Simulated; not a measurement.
# GdSi2Ag2, PBE: a self-consistent calculation at fixed positions

Program: an electronic-structure code (development build), plane waves with its own PAW datasets. The cell is a known structure type with other elements put in, then strained and with its atoms displaced. It was generated, and needn't be a real material.

## Input

Lengths are in Å, energies in eV and positions fractional. Keys for the starting density, mixing and convergence are left out.

```yaml
crystal:
  lattice:
    - [0.048544, 4.44529, -0.020891]
    - [4.501543, 0.048544, 0.021659]
    - [2.249714, 2.271347, -5.105361]
  atoms:
    - { symbol: Gd, position: [0.947264, 0.05489, 0.002665] }
    - { symbol: Si, position: [0.392719, 0.373199, 0.212727] }
    - { symbol: Si, position: [0.601797, 0.631136, 0.722318] }
    - { symbol: Ag, position: [0.759227, 0.222181, 0.548303] }
    - { symbol: Ag, position: [0.165662, 0.741131, 0.516173] }
kpoints:
  mp_grid: { grid: [5, 4, 4], shift: [0.5, 0.0, 0.5] }
magnetization:
  spin_polarized: true
scf:
  occupations: { method: fermi_dirac }
hamiltonian:
  pseudopotentials: { kind: paw }
  xc: pbe
basis:
  ecutwfc: 420
```

## Result

- Free energy: -25785.8721 eV per cell, -5157.1744 eV per atom (its zero depends on the PAW datasets)
- Energy extrapolated to zero smearing: -25785.8299 eV per cell
- Valence electrons: 64
- k-points at the start of the run: 40
- Spin: collinear
- Total spin moment of the cell: about 6.9 μB

Electrons near each atom are the smooth valence density's integral over a sphere (radii in Å: Gd 1.40, Si 1.40, Ag 1.40). The spheres may overlap, only waves up to 11 Å⁻¹ are summed, and the values aren't ionic charges. The spin moments are the program's own, from other spheres that don't overlap.

| Atom | Electrons | Spin moment, μB |
|---|---|---|
| Gd 1 | 15.63 | 6.88 |
| Si 2 | 3.20 | -0.03 |
| Si 3 | 3.60 | -0.02 |
| Ag 4 | 18.29 | -0.01 |
| Ag 5 | 18.30 | -0.01 |

Long-wave Fourier components of the smooth valence density, as its integral over the cell times exp(-iG·r), in electrons:

| h k l | d, Å | Re | Im |
|---|---|---|---|
| 0 0 1 | 5.105 | -17.2 | 6.32 |
| 0 1 0 | 4.133 | 11.1 | -4.20 |
| 0 1 1 | 4.103 | 10.3 | -5.30 |
| 1 0 1 | 4.090 | -1.86 | 3.08 |
| 1 0 0 | 4.061 | 17.4 | 6.18 |
| 1 1 1 | 3.197 | -11.2 | -3.51 |
| 1 -1 0 | 3.128 | -13.5 | 3.83 |
| 0 1 -1 | 2.728 | 6.51 | -4.49 |
| 1 0 2 | 2.715 | 21.0 | 1.36 |
| 1 1 0 | 2.710 | 30.8 | 7.66 |
| 1 1 2 | 2.710 | 30.4 | -1.60 |
| 0 1 2 | 2.702 | 6.44 | -2.18 |
| 1 0 -1 | 2.690 | 5.60 | 1.15 |
| 1 -1 1 | 2.684 | 27.8 | 4.01 |

This state isn't known to be the ground state.
